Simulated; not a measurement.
# Sr2RuN4, r2SCAN with spin-orbit coupling: a self-consistent calculation at fixed positions

Program: an electronic-structure code (development build), plane waves with its own PAW datasets. The cell is a known structure type with other elements put in, at an estimated volume. It was generated, and needn't be a real material.

## Input

Lengths are in Å, energies in eV and positions fractional. Keys for the starting density, mixing and convergence are left out.

```yaml
crystal:
  lattice:
    - [0.0, 3.888355, 0.0]
    - [3.888355, 0.0, 0.0]
    - [1.944178, 1.944178, -6.398519]
  atoms:
    - { symbol: Sr, position: [0.3526, 0.3526, 0.2948] }
    - { symbol: Sr, position: [0.6474, 0.6474, 0.7052] }
    - { symbol: Ru, position: [0.0, 0.0, 0.0], spin: 2, spin_axis: [0.0, 1.0, 0.0] }
    - { symbol: "N", position: [0.5, 0.0, 0.0] }
    - { symbol: "N", position: [0.0, 0.5, 0.0] }
    - { symbol: "N", position: [0.1625, 0.1625, 0.675] }
    - { symbol: "N", position: [0.8375, 0.8375, 0.325] }
kpoints:
  mp_grid: { grid: [5, 5, 3], shift: [0.0, 0.0, 0.0] }
magnetization:
  noncollinear: true
  spin_orbit: true
scf:
  occupations: { method: fermi_dirac }
hamiltonian:
  pseudopotentials: { kind: paw_fr }
  xc: r2scan
basis:
  ecutwfc: 500
```

## Result

- Free energy: -14525.2505 eV per cell, -2075.0358 eV per atom (its zero depends on the PAW datasets)
- Energy extrapolated to zero smearing: -14525.1835 eV per cell
- Valence electrons: 56
- k-points at the start of the run: 38
- Spin: spinor wavefunctions
- Total spin moment of the cell: about (0.0, 3.0, 0.0) μB

Electrons near each atom are the smooth valence density's integral over a sphere (radii in Å: Sr 1.40, Ru 1.40, N 1.02). The spheres may overlap, only waves up to 11 Å⁻¹ are summed, and the values aren't ionic charges. The spin moments are the program's own, under a smooth weight round each atom that overlaps its neighbours', so an atom can show some of a neighbour's spin and they needn't add up to the total.

| Atom | Electrons | Spin moment (x, y, z), μB |
|---|---|---|
| Sr 1 | 8.16 | 0.00, 0.03, 0.00 |
| Sr 2 | 8.16 | 0.00, 0.03, 0.00 |
| Ru 3 | 16.00 | 0.00, 0.43, 0.00 |
| N 4 | 4.92 | 0.00, 0.34, 0.00 |
| N 5 | 4.92 | 0.00, 0.34, 0.00 |
| N 6 | 4.68 | 0.00, 0.82, 0.00 |
| N 7 | 4.68 | 0.00, 0.82, 0.00 |

Long-wave Fourier components of the smooth valence density, as its integral over the cell times exp(-iG·r), in electrons:

| h k l | d, Å | Re | Im |
|---|---|---|---|
| 0 0 1 | 6.399 | 14.5 | 0.00 |
| 0 1 0 | 3.720 | 8.25 | 0.00 |
| 0 1 1 | 3.720 | 8.25 | 0.00 |
| 1 0 0 | 3.720 | 8.25 | 0.00 |
| 1 0 1 | 3.720 | 8.25 | 0.00 |
| 0 0 2 | 3.199 | 4.41 | 0.00 |
| 0 1 2 | 2.874 | 10.7 | 0.00 |
| 0 1 -1 | 2.874 | 10.7 | 0.00 |
| 1 0 2 | 2.874 | 10.7 | 0.00 |
| 1 0 -1 | 2.874 | 10.7 | 0.00 |
| 1 1 1 | 2.749 | 17.1 | 0.00 |
| 1 -1 0 | 2.749 | 17.1 | 0.00 |
| 1 1 0 | 2.526 | -2.58 | 0.00 |
| 1 1 2 | 2.526 | -2.58 | 0.00 |

This state isn't known to be the ground state.
